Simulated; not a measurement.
# CeO3Co, HSE06: a self-consistent calculation at fixed positions

Program: an electronic-structure code (development build), plane waves with its own PAW datasets. The cell is a known structure type with other elements put in, at an estimated volume. It was generated, and needn't be a real material.

## Input

Lengths are in Å, energies in eV and positions fractional. Keys for the starting density, mixing and convergence are left out.

```yaml
crystal:
  lattice:
    - [3.780431, 0.0, 0.0]
    - [0.0, 3.780431, 0.0]
    - [0.0, 0.0, 3.780431]
  atoms:
    - { symbol: Ce, position: [0.0, 0.0, 0.0] }
    - { symbol: O, position: [0.5, 0.5, 0.0] }
    - { symbol: O, position: [0.0, 0.5, 0.5] }
    - { symbol: O, position: [0.5, 0.0, 0.5] }
    - { symbol: Co, position: [0.5, 0.5, 0.5] }
kpoints:
  mp_grid: { grid: [3, 3, 3], shift: [0, 0, 0] }
magnetization:
  spin_polarized: false
scf:
  occupations: { method: fermi_dirac }
hamiltonian:
  pseudopotentials: { kind: paw }
  xc: hse06
basis:
  ecutwfc: 420
```

## Result

The hybrid ran on the mesh above. Its free energy and density were then corrected to a 5×5×5 mesh, by adding the change that a PBE run showed between the two meshes.

- Free energy: -13407.9229 eV per cell, -2681.5846 eV per atom (its zero depends on the PAW datasets)
- Valence electrons: 47
- Spin: not polarised

Electrons near each atom are the smooth valence density's integral over a sphere (radii in Å: Ce 1.40, O 0.95, Co 1.39). The spheres may overlap, only waves up to 11 Å⁻¹ are summed, and the values aren't ionic charges.

| Atom | Electrons |
|---|---|
| Ce 1 | 9.09 |
| O 2 | 5.76 |
| O 3 | 5.76 |
| O 4 | 5.76 |
| Co 5 | 18.12 |

Long-wave Fourier components of the smooth valence density, as its integral over the cell times exp(-iG·r), in electrons:

| h k l | d, Å | Re | Im |
|---|---|---|---|
| 0 0 1 | 3.780 | -12.6 | 0.00 |
| 0 1 0 | 3.780 | -12.6 | 0.00 |
| 1 0 0 | 3.780 | -12.6 | 0.00 |
| 0 1 1 | 2.673 | 11.1 | 0.00 |
| 0 1 -1 | 2.673 | 11.1 | 0.00 |
| 1 0 1 | 2.673 | 11.1 | 0.00 |
| 1 0 -1 | 2.673 | 11.1 | 0.00 |
| 1 1 0 | 2.673 | 11.1 | 0.00 |
| 1 -1 0 | 2.673 | 11.1 | 0.00 |
| 1 1 1 | 2.183 | 2.06 | 0.00 |
| 1 1 -1 | 2.183 | 2.06 | 0.00 |
| 1 -1 1 | 2.183 | 2.08 | 0.00 |
| 1 -1 -1 | 2.183 | 2.08 | 0.00 |
| 0 0 2 | 1.890 | 18.5 | 0.00 |

This state isn't known to be the ground state.
